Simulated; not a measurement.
# Fe2N4C2, r2SCAN: a self-consistent calculation at fixed positions

Program: an electronic-structure code (development build), plane waves with its own PAW datasets. The cell is strained, with displaced atoms. It was generated, and needn't be a real material.

## Input

Lengths are in Å, energies in eV and positions fractional. Keys for the starting density, mixing and convergence are left out.

```yaml
crystal:
  lattice:
    - [1.649989, 2.873646, -0.017462]
    - [-1.569009, 2.826892, -0.040166]
    - [0.065292, -0.095683, 9.384484]
  atoms:
    - { symbol: Fe, position: [0.990704, 0.99257, 0.497288] }
    - { symbol: Fe, position: [0.013557, 0.995448, 0.001975] }
    - { symbol: "N", position: [0.6535, 0.656184, 0.381517] }
    - { symbol: "N", position: [0.342999, 0.318359, 0.883344] }
    - { symbol: "N", position: [0.696318, 0.651434, 0.132615] }
    - { symbol: "N", position: [0.354948, 0.316258, 0.619173] }
    - { symbol: C, position: [0.644102, 0.658477, 0.256568] }
    - { symbol: C, position: [0.307567, 0.332606, 0.748933] }
kpoints:
  mp_grid: { grid: [6, 6, 2], shift: [0.5, 0.5, 0.0] }
magnetization:
  spin_polarized: false
scf:
  occupations: { method: fermi_dirac }
  lower_state_search: "off"
hamiltonian:
  pseudopotentials: { kind: paw }
  xc: r2scan
basis:
  ecutwfc: 500
```

## Result

- Free energy: -11010.6237 eV per cell, -1376.3280 eV per atom (its zero depends on the PAW datasets)
- Energy extrapolated to zero smearing: -11010.6027 eV per cell
- Valence electrons: 60
- k-points at the start of the run: 36
- Spin: not polarised

Electrons near each atom are the smooth valence density's integral over a sphere (radii in Å: Fe 1.40, N 1.02, C 1.06). The spheres may overlap, only waves up to 11 Å⁻¹ are summed, and the values aren't ionic charges.

| Atom | Electrons |
|---|---|
| Fe 1 | 15.49 |
| Fe 2 | 15.39 |
| N 3 | 5.50 |
| N 4 | 5.27 |
| N 5 | 5.45 |
| N 6 | 5.35 |
| C 7 | 5.61 |
| C 8 | 5.08 |

Long-wave Fourier components of the smooth valence density, as the integral over the cell of the density times exp(-iG·r), in electrons:

| h k l | d, Å | Re | Im |
|---|---|---|---|
| 0 0 1 | 9.382 | -0.42 | -0.78 |
| 0 0 2 | 4.691 | 22.1 | 0.34 |
| 0 0 3 | 3.127 | -0.22 | -0.33 |
| 1 1 0 | 2.849 | 13.7 | 0.05 |
| 1 0 0 | 2.837 | 13.3 | -0.05 |
| 0 1 0 | 2.768 | 13.4 | 0.26 |
| 1 1 -1 | 2.742 | 10.4 | -0.43 |
| 1 0 1 | 2.718 | 11.4 | -1.93 |
| 1 0 -1 | 2.714 | -9.85 | -1.33 |
| 1 1 1 | 2.711 | -11.2 | -2.16 |
| 0 1 -1 | 2.671 | -10.5 | -1.07 |
| 0 1 1 | 2.639 | 10.5 | 0.13 |
| 1 1 -2 | 2.458 | 20.9 | 0.70 |
| 1 0 2 | 2.430 | 21.4 | -0.99 |

This state isn't known to be the ground state. Spin polarisation was switched off, and a magnetic state may lie much lower.
